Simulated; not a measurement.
# Mg2Cl4O12H8Ca2Pd6, r2SCAN: a self-consistent calculation at fixed positions

Program: an electronic-structure code (development build), plane waves with its own PAW datasets. The cell is a stack of two films. It was generated, and needn't be a real material.

## Input

Lengths are in Å, energies in eV and positions fractional. Keys for the starting density, mixing and convergence are left out.

```yaml
crystal:
  lattice:
    - [5.721769, 0.028856, 0.06674]
    - [-0.301094, 6.205745, 0.012567]
    - [0.130508, 0.032201, 11.595545]
  atoms:
    - { symbol: Mg, position: [0.220415, 0.936995, 0.130271] }
    - { symbol: Mg, position: [0.959426, 0.155908, 0.393389] }
    - { symbol: Cl, position: [0.489104, 0.652707, 0.104848] }
    - { symbol: Cl, position: [0.229189, 0.902182, 0.367975] }
    - { symbol: Cl, position: [0.954612, 0.171864, 0.154853] }
    - { symbol: Cl, position: [0.702381, 0.419858, 0.408677] }
    - { symbol: O, position: [0.986698, 0.676487, 0.123732] }
    - { symbol: O, position: [0.731365, 0.921318, 0.393136] }
    - { symbol: O, position: [0.465507, 0.151531, 0.126777] }
    - { symbol: O, position: [0.215257, 0.400481, 0.398744] }
    - { symbol: H, position: [0.987932, 0.500019, 0.131825] }
    - { symbol: H, position: [0.736627, 0.769282, 0.388563] }
    - { symbol: H, position: [0.820602, 0.67442, 0.120527] }
    - { symbol: H, position: [0.581709, 0.922073, 0.383786] }
    - { symbol: H, position: [0.461274, 0.288537, 0.118538] }
    - { symbol: H, position: [0.222848, 0.545824, 0.381954] }
    - { symbol: H, position: [0.618505, 0.128003, 0.131645] }
    - { symbol: H, position: [0.36305, 0.395029, 0.386707] }
    - { symbol: Ca, position: [0.127595, 0.007103, 0.617616] }
    - { symbol: Ca, position: [0.645701, 0.516743, 0.82071] }
    - { symbol: Pd, position: [0.126172, 0.511544, 0.713099] }
    - { symbol: Pd, position: [0.881427, 0.020342, 0.819937] }
    - { symbol: Pd, position: [0.14862, 0.521179, 0.940644] }
    - { symbol: Pd, position: [0.389896, 0.020877, 0.832152] }
    - { symbol: Pd, position: [0.640948, 0.756379, 0.616061] }
    - { symbol: Pd, position: [0.628078, 0.276485, 0.611156] }
    - { symbol: O, position: [0.365494, 0.277066, 0.717033] }
    - { symbol: O, position: [0.88545, 0.763522, 0.724594] }
    - { symbol: O, position: [0.898673, 0.264681, 0.940835] }
    - { symbol: O, position: [0.374913, 0.759964, 0.946633] }
    - { symbol: O, position: [0.882492, 0.776259, 0.9425] }
    - { symbol: O, position: [0.395135, 0.279398, 0.937722] }
    - { symbol: O, position: [0.372848, 0.770991, 0.714672] }
    - { symbol: O, position: [0.873426, 0.274409, 0.719195] }
kpoints:
  mp_grid: { grid: [3, 3, 2], shift: [0.5, 0.0, 0.0] }
magnetization:
  spin_polarized: false
scf:
  occupations: { method: fermi_dirac }
  lower_state_search: "off"
hamiltonian:
  pseudopotentials: { kind: paw }
  xc: r2scan
basis:
  ecutwfc: 500
```

## Result

- Free energy: -60693.1812 eV per cell, -1785.0936 eV per atom (its zero depends on the PAW datasets)
- Energy extrapolated to zero smearing: -60693.0166 eV per cell
- Valence electrons: 256
- k-points at the start of the run: 10
- Spin: not polarised

Electrons near each atom are the smooth valence density's integral over a sphere (radii in Å: Mg 1.40, Cl 1.28, O 0.95, H 0.66, Ca 1.40, Pd 1.40). The spheres may overlap, only waves up to 11 Å⁻¹ are summed, and the values aren't ionic charges.

| Atom | Electrons |
|---|---|
| Mg 1 | 9.57 |
| Mg 2 | 9.57 |
| Cl 3 | 6.31 |
| Cl 4 | 6.33 |
| Cl 5 | 6.36 |
| Cl 6 | 6.34 |
| O 7 | 5.98 |
| O 8 | 6.19 |
| O 9 | 6.26 |
| O 10 | 6.21 |
| H 11 | 0.77 |
| H 12 | 1.10 |
| H 13 | 1.12 |
| H 14 | 1.38 |
| H 15 | 1.39 |
| H 16 | 1.18 |
| H 17 | 1.27 |
| H 18 | 1.43 |
| Ca 19 | 8.60 |
| Ca 20 | 8.64 |
| Pd 21 | 17.48 |
| Pd 22 | 17.68 |
| Pd 23 | 17.43 |
| Pd 24 | 17.43 |
| Pd 25 | 17.69 |
| Pd 26 | 17.70 |
| O 27 | 5.73 |
| O 28 | 5.80 |
| O 29 | 5.53 |
| O 30 | 5.62 |
| O 31 | 5.52 |
| O 32 | 5.57 |
| O 33 | 5.73 |
| O 34 | 5.79 |

Long-wave Fourier components of the smooth valence density, as its integral over the cell times exp(-iG·r), in electrons:

| h k l | d, Å | Re | Im |
|---|---|---|---|
| 0 0 1 | 11.593 | 13.5 | 71.6 |
| 0 1 0 | 6.207 | 8.85 | -3.83 |
| 0 0 2 | 5.797 | -18.7 | 1.94 |
| 1 0 0 | 5.715 | 8.52 | -4.63 |
| 0 1 1 | 5.484 | -4.03 | 2.59 |
| 0 1 -1 | 5.460 | -1.22 | 16.4 |
| 1 0 1 | 5.174 | 2.50 | -32.9 |
| 1 0 -1 | 5.080 | 16.0 | -20.7 |
| 1 -1 0 | 4.299 | -7.11 | 8.13 |
| 0 1 2 | 4.248 | -1.85 | 7.43 |
| 0 1 -2 | 4.225 | -22.6 | -5.16 |
| 1 0 2 | 4.118 | 0.95 | 17.1 |
| 1 1 0 | 4.116 | 0.85 | 4.78 |
| 1 -1 1 | 4.049 | -20.2 | -8.97 |

This state isn't known to be the ground state.
